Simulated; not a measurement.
# ZrBC4N4, a composed functional: a self-consistent calculation at fixed positions

Program: an electronic-structure code (development build), plane waves with its own PAW datasets. The cell is a known structure type with other elements put in, at an estimated volume. It was generated, and needn't be a real material.

## Input

Lengths are in Å, energies in eV and positions fractional. Keys for the starting density, mixing and convergence are left out.

```yaml
crystal:
  lattice:
    - [5.634119, 0.0, 0.0]
    - [0.0, 5.634119, 0.0]
    - [0.0, 0.0, 5.634119]
  atoms:
    - { symbol: Zr, position: [0.5, 0.5, 0.5] }
    - { symbol: B, position: [0.0, 0.0, 0.0] }
    - { symbol: C, position: [0.83314, 0.16686, 0.16686] }
    - { symbol: C, position: [0.16686, 0.16686, 0.83314] }
    - { symbol: C, position: [0.16686, 0.83314, 0.16686] }
    - { symbol: C, position: [0.83314, 0.83314, 0.83314] }
    - { symbol: "N", position: [0.7129, 0.2871, 0.2871] }
    - { symbol: "N", position: [0.2871, 0.2871, 0.7129] }
    - { symbol: "N", position: [0.2871, 0.7129, 0.2871] }
    - { symbol: "N", position: [0.7129, 0.7129, 0.7129] }
kpoints:
  mp_grid: { grid: [3, 3, 3], shift: [0.0, 0.0, 0.0] }
magnetization:
  spin_polarized: false
scf:
  occupations: { method: fermi_dirac }
  lower_state_search: "off"
hamiltonian:
  pseudopotentials: { kind: paw }
  xc: { exchange: r2scan, correlation: pbe }
basis:
  ecutwfc: 500
```

## Result

- Free energy: -6895.0478 eV per cell, -689.5048 eV per atom (its zero depends on the PAW datasets)
- Energy extrapolated to zero smearing: -6894.9703 eV per cell
- Valence electrons: 51
- k-points at the start of the run: 4
- Spin: not polarised

Electrons near each atom are the smooth valence density's integral over a sphere (radii in Å: Zr 1.40, B 1.15, C 1.06, N 1.02). The spheres may overlap, only waves up to 11 Å⁻¹ are summed, and the values aren't ionic charges.

| Atom | Electrons |
|---|---|
| Zr 1 | 10.44 |
| B 2 | 3.68 |
| C 3 | 4.66 |
| C 4 | 4.66 |
| C 5 | 4.66 |
| C 6 | 4.66 |
| N 7 | 5.43 |
| N 8 | 5.43 |
| N 9 | 5.43 |
| N 10 | 5.43 |

Long-wave Fourier components of the smooth valence density, as its integral over the cell times exp(-iG·r), in electrons:

| h k l | d, Å | Re | Im |
|---|---|---|---|
| 0 0 1 | 5.634 | -4.55 | 0.00 |
| 0 1 0 | 5.634 | -4.55 | 0.00 |
| 1 0 0 | 5.634 | -4.55 | 0.00 |
| 0 1 1 | 3.984 | 13.2 | 0.00 |
| 0 1 -1 | 3.984 | 13.2 | 0.00 |
| 1 0 1 | 3.984 | 13.2 | 0.00 |
| 1 0 -1 | 3.984 | 13.2 | 0.00 |
| 1 1 0 | 3.984 | 13.2 | 0.00 |
| 1 -1 0 | 3.984 | 13.2 | 0.00 |
| 1 1 1 | 3.253 | -3.91 | -19.7 |
| 1 1 -1 | 3.253 | -3.91 | 19.7 |
| 1 -1 1 | 3.253 | -3.91 | 19.7 |
| 1 -1 -1 | 3.253 | -3.91 | -19.7 |
| 0 0 2 | 2.817 | -8.70 | 0.00 |

This state isn't known to be the ground state.
